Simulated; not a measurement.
# NbNaO3, a composed functional: a self-consistent calculation at fixed positions

Program: an electronic-structure code (development build), plane waves with its own PAW datasets. The cell is a known structure type with other elements put in, then strained and with its atoms displaced. It was generated, and needn't be a real material.

## Input

Lengths are in Å, energies in eV and positions fractional. Keys for the starting density, mixing and convergence are left out.

```yaml
crystal:
  lattice:
    - [4.045722, -0.05089, 0.052361]
    - [-0.05089, 3.982525, -0.013884]
    - [0.052361, -0.013884, 3.914009]
  atoms:
    - { symbol: Nb, position: [0.497171, 0.497605, 0.528842] }
    - { symbol: Na, position: [0.02868, 0.993541, 0.987114] }
    - { symbol: O, position: [0.493685, 0.478751, 0.994412] }
    - { symbol: O, position: [0.009708, 0.475884, 0.503545] }
    - { symbol: O, position: [0.4841, 0.985605, 0.509949] }
kpoints:
  mp_grid: { grid: [5, 5, 5], shift: [0.5, 0.0, 0.5] }
magnetization:
  spin_polarized: false
scf:
  occupations: { method: fermi_dirac }
  lower_state_search: "off"
hamiltonian:
  pseudopotentials: { kind: paw }
  xc: { exchange: r2scan, correlation: pbe }
basis:
  ecutwfc: 500
```

## Result

- Free energy: -7763.2230 eV per cell, -1552.6446 eV per atom (its zero depends on the PAW datasets)
- Energy extrapolated to zero smearing: -7763.2230 eV per cell
- Valence electrons: 40
- k-points at the start of the run: 63
- Spin: not polarised

Electrons near each atom are the smooth valence density's integral over a sphere (radii in Å: Nb 1.40, Na 1.40, O 0.95). The spheres may overlap, only waves up to 11 Å⁻¹ are summed, and the values aren't ionic charges.

| Atom | Electrons |
|---|---|
| Nb 1 | 12.03 |
| Na 2 | 8.19 |
| O 3 | 5.86 |
| O 4 | 5.77 |
| O 5 | 5.80 |

Long-wave Fourier components of the smooth valence density, as the integral over the cell of the density times exp(-iG·r), in electrons:

| h k l | d, Å | Re | Im |
|---|---|---|---|
| 1 0 0 | 4.044 | -6.44 | -2.55 |
| 0 1 0 | 3.982 | -6.19 | -0.84 |
| 0 0 1 | 3.913 | -6.09 | 2.75 |
| 1 -1 0 | 2.873 | 8.25 | -0.91 |
| 1 0 1 | 2.849 | 8.20 | -1.48 |
| 1 1 0 | 2.802 | 8.15 | -1.19 |
| 0 1 -1 | 2.800 | 8.05 | 0.60 |
| 0 1 1 | 2.782 | 8.03 | -0.56 |
| 1 0 -1 | 2.776 | 7.74 | 0.41 |
| 1 -1 1 | 2.342 | 12.1 | -1.23 |
| 1 1 1 | 2.293 | 11.9 | 1.83 |
| 1 -1 -1 | 2.291 | 11.7 | -3.53 |
| 1 1 -1 | 2.264 | 11.7 | -0.50 |
| 2 0 0 | 2.022 | 18.1 | -1.30 |

This state isn't known to be the ground state.
